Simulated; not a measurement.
# Cl4Co, LDA with spin-orbit coupling: a self-consistent calculation at fixed positions

Program: an electronic-structure code (development build), plane waves with its own PAW datasets. The cell is a known structure type with other elements put in, at an estimated volume. It was generated, and needn't be a real material.

## Input

Lengths are in Å, energies in eV and positions fractional. Keys for the starting density, mixing and convergence are left out.

```yaml
crystal:
  lattice:
    - [3.93790733, 4.13507597, 0.0]
    - [3.93790733, -4.13507597, 0.0]
    - [0.0, 0.0, -3.53612022]
  atoms:
    - { symbol: Cl, position: [0.1894, 0.8106, 0.5] }
    - { symbol: Cl, position: [0.8106, 0.1894, 0.5] }
    - { symbol: Co, position: [0.0, 0.0, 0.0], spin: 3, spin_axis: [0.0, 0.0, -1.0] }
    - { symbol: Cl, position: [0.2852, 0.2852, 0.0] }
    - { symbol: Cl, position: [0.7148, 0.7148, 0.0] }
kpoints:
  mp_grid: { grid: [3, 3, 5], shift: [0.5, 0.5, 0.0] }
magnetization:
  noncollinear: true
  spin_orbit: true
scf:
  occupations: { method: fermi_dirac }
hamiltonian:
  pseudopotentials: { kind: paw_fr }
  xc: lda
basis:
  ecutwfc: 420
```

## Result

- Free energy: -9240.7717 eV per cell, -1848.1543 eV per atom (its zero depends on the PAW datasets)
- Energy extrapolated to zero smearing: -9240.6876 eV per cell
- Valence electrons: 45
- k-points at the start of the run: 12
- Spin: spinor wavefunctions
- Total spin moment of the cell: about (0.0, 0.0, -0.7) μB

Electrons near each atom are the smooth valence density's integral over a sphere (radii in Å: Cl 1.28, Co 1.39). The spheres may overlap, only waves up to 11 Å⁻¹ are summed, and the values aren't ionic charges. The spin moments are the program's own, under a smooth weight round each atom that overlaps its neighbours', so an atom can show some of a neighbour's spin and they needn't add up to the total.

| Atom | Electrons | Spin moment (x, y, z), μB |
|---|---|---|
| Cl 1 | 6.06 | 0.00, 0.00, 0.00 |
| Cl 2 | 6.06 | 0.00, 0.00, 0.00 |
| Co 3 | 16.69 | 0.00, 0.00, -0.44 |
| Cl 4 | 6.04 | 0.00, 0.00, -0.10 |
| Cl 5 | 6.04 | 0.00, 0.00, -0.10 |

Long-wave Fourier components of the smooth valence density, as its integral over the cell times exp(-iG·r), in electrons:

| h k l | d, Å | Re | Im |
|---|---|---|---|
| 0 1 0 | 5.703 | 17.0 | 0.00 |
| 1 0 0 | 5.703 | 17.0 | 0.00 |
| 1 -1 0 | 4.135 | 16.8 | 0.00 |
| 1 1 0 | 3.938 | 14.4 | 0.00 |
| 0 0 1 | 3.536 | 13.3 | 0.00 |
| 0 1 1 | 3.005 | 8.43 | 0.00 |
| 0 1 -1 | 3.005 | 8.43 | 0.00 |
| 1 0 1 | 3.005 | 8.43 | 0.00 |
| 1 0 -1 | 3.005 | 8.43 | 0.00 |
| 0 2 0 | 2.852 | 1.87 | 0.00 |
| 2 0 0 | 2.852 | 1.87 | 0.00 |
| 1 -1 1 | 2.688 | 21.6 | 0.00 |
| 1 -1 -1 | 2.688 | 21.6 | 0.00 |
| 1 1 1 | 2.631 | 1.02 | 0.00 |

This state isn't known to be the ground state.
